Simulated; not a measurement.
# C3N2Al6, a composed functional: a self-consistent calculation at fixed positions

Program: an electronic-structure code (development build), plane waves with its own PAW datasets. The cell matches entry 2311038 of the Crystallography Open Database, at 0.999 times its volume per atom.

## Input

Lengths are in Å, energies in eV and positions fractional. Keys for the starting density, mixing and convergence are left out.

```yaml
crystal:
  lattice:
    - [1.62341055, 0.93727968, 13.3384869]
    - [-1.62341055, 0.93727968, 13.3384869]
    - [0.0, -1.87454937, 13.3384869]
  atoms:
    - { symbol: C, position: [0.8641, 0.8641, 0.8641] }
    - { symbol: "N", position: [0.2597, 0.2597, 0.2597] }
    - { symbol: Al, position: [0.9137, 0.9137, 0.9137] }
    - { symbol: "N", position: [0.7406, 0.7406, 0.7406] }
    - { symbol: Al, position: [0.3092, 0.3092, 0.3092] }
    - { symbol: Al, position: [0.8069, 0.8069, 0.8069] }
    - { symbol: Al, position: [0.085, 0.085, 0.085] }
    - { symbol: C, position: [0.0, 0.0, 0.0] }
    - { symbol: Al, position: [0.1911, 0.1911, 0.1911] }
    - { symbol: C, position: [0.1351, 0.1351, 0.1351] }
    - { symbol: Al, position: [0.691, 0.691, 0.691] }
kpoints:
  mp_grid: { grid: [6, 6, 6], shift: [0.5, 0.5, 0.5] }
magnetization:
  spin_polarized: false
scf:
  occupations: { method: fermi_dirac, width: 0.0117 }
  lower_state_search: "off"
hamiltonian:
  pseudopotentials: { kind: paw }
  xc: { exchange: b88, correlation: lda }
basis:
  ecutwfc: 420
```

## Result

- Free energy: -4877.1403 eV per cell, -443.3764 eV per atom (its zero depends on the PAW datasets)
- Energy extrapolated to zero smearing: -4877.1395 eV per cell
- Valence electrons: 40
- k-points at the start of the run: 28
- Spin: not polarised

Electrons near each atom are the smooth valence density's integral over a sphere (radii in Å: C 1.06, N 1.02, Al 1.40). The spheres may overlap, only waves up to 11 Å⁻¹ are summed, and the values aren't ionic charges.

| Atom | Electrons |
|---|---|
| C 1 | 4.26 |
| N 2 | 5.10 |
| Al 3 | 3.07 |
| N 4 | 5.12 |
| Al 5 | 2.71 |
| Al 6 | 3.29 |
| Al 7 | 3.13 |
| C 8 | 4.04 |
| Al 9 | 3.28 |
| C 10 | 4.28 |
| Al 11 | 2.70 |

Long-wave Fourier components of the smooth valence density, as its integral over the cell times exp(-iG·r), in electrons:

| h k l | d, Å | Re | Im |
|---|---|---|---|
| 1 1 1 | 13.338 | -1.19 | -0.15 |
| 2 2 2 | 6.669 | -1.35 | 0.08 |
| 3 3 3 | 4.446 | 0.82 | 0.04 |
| 4 4 4 | 3.335 | 4.85 | -0.18 |
| 0 0 1 | 2.805 | 5.92 | 0.01 |
| 0 1 0 | 2.805 | 5.92 | 0.01 |
| 1 0 0 | 2.805 | 5.92 | 0.01 |
| 1 1 0 | 2.784 | -5.71 | 0.00 |
| 0 1 1 | 2.784 | -5.71 | 0.00 |
| 1 0 1 | 2.784 | -5.71 | 0.00 |
| 1 1 2 | 2.707 | 3.85 | -0.07 |
| 1 2 1 | 2.707 | 3.85 | -0.07 |
| 2 1 1 | 2.707 | 3.85 | -0.07 |
| 5 5 5 | 2.668 | 12.0 | 0.13 |

This state isn't known to be the ground state.
